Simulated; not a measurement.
# Eu2Cr2O8, PBE: a self-consistent calculation at fixed positions

Program: an electronic-structure code (development build), plane waves with its own PAW datasets. The cell is strained, with displaced atoms. It was generated, and needn't be a real material.

## Input

Lengths are in Å, energies in eV and positions fractional. Keys for the starting density, mixing and convergence are left out.

```yaml
crystal:
  lattice:
    - [-3.629668, 3.743523, 3.226282]
    - [3.806226, -3.658731, 3.330995]
    - [3.635308, 3.664372, -3.129529]
  atoms:
    - { symbol: Eu, position: [0.033227, 0.021198, 0.997676] }
    - { symbol: Eu, position: [0.75663, 0.214899, 0.487522] }
    - { symbol: Cr, position: [0.499464, 0.505157, 0.984968] }
    - { symbol: Cr, position: [0.266654, 0.763634, 0.501745] }
    - { symbol: O, position: [0.51725, 0.326311, 0.174133] }
    - { symbol: O, position: [0.075268, 0.386168, 0.33435] }
    - { symbol: O, position: [0.152711, 0.330006, 0.834335] }
    - { symbol: O, position: [0.092728, 0.775576, 0.685736] }
    - { symbol: O, position: [0.248616, 0.922785, 0.327395] }
    - { symbol: O, position: [0.667568, 0.490833, 0.808194] }
    - { symbol: O, position: [0.600729, 0.905306, 0.669949] }
    - { symbol: O, position: [0.677668, 0.861716, 0.170719] }
kpoints:
  mp_grid: { grid: [4, 4, 4], shift: [0.0, 0.0, 0.5] }
magnetization:
  spin_polarized: false
scf:
  occupations: { method: fermi_dirac }
  lower_state_search: "off"
hamiltonian:
  pseudopotentials: { kind: paw }
  xc: pbe
basis:
  ecutwfc: 420
```

## Result

- Free energy: -28824.2500 eV per cell, -2402.0208 eV per atom (its zero depends on the PAW datasets)
- Energy extrapolated to zero smearing: -28823.4014 eV per cell
- Valence electrons: 110
- k-points at the start of the run: 32
- Spin: not polarised

Electrons near each atom are the smooth valence density's integral over a sphere (radii in Å: Eu 1.40, Cr 1.40, O 0.95). The spheres may overlap, only waves up to 11 Å⁻¹ are summed, and the values aren't ionic charges.

| Atom | Electrons |
|---|---|
| Eu 1 | 14.69 |
| Eu 2 | 14.70 |
| Cr 3 | 15.36 |
| Cr 4 | 15.64 |
| O 5 | 5.60 |
| O 6 | 5.59 |
| O 7 | 5.70 |
| O 8 | 5.64 |
| O 9 | 5.72 |
| O 10 | 5.65 |
| O 11 | 5.68 |
| O 12 | 5.63 |

Long-wave Fourier components of the smooth valence density, as the integral over the cell of the density times exp(-iG·r), in electrons:

| h k l | d, Å | Re | Im |
|---|---|---|---|
| 0 0 1 | 5.248 | -0.28 | 0.74 |
| 1 -1 0 | 5.245 | 0.83 | 3.46 |
| 0 1 0 | 5.051 | 4.40 | -1.14 |
| 1 0 0 | 4.970 | -1.69 | -3.07 |
| 0 1 -1 | 4.844 | -1.88 | -0.65 |
| 1 0 -1 | 4.787 | -1.70 | -1.04 |
| 1 -1 -1 | 3.717 | 49.4 | -6.39 |
| 1 -1 1 | 3.703 | 50.4 | -0.90 |
| 1 1 -1 | 3.274 | -1.31 | -3.23 |
| 0 1 1 | 3.037 | -11.7 | -9.79 |
| 1 0 1 | 3.016 | -4.70 | 3.87 |
| 1 -2 0 | 3.007 | -12.0 | 7.81 |
| 1 -2 1 | 2.958 | -1.30 | -7.13 |
| 2 -1 0 | 2.956 | -8.99 | 5.20 |

This state isn't known to be the ground state. Spin polarisation was switched off, and a magnetic state may lie much lower.
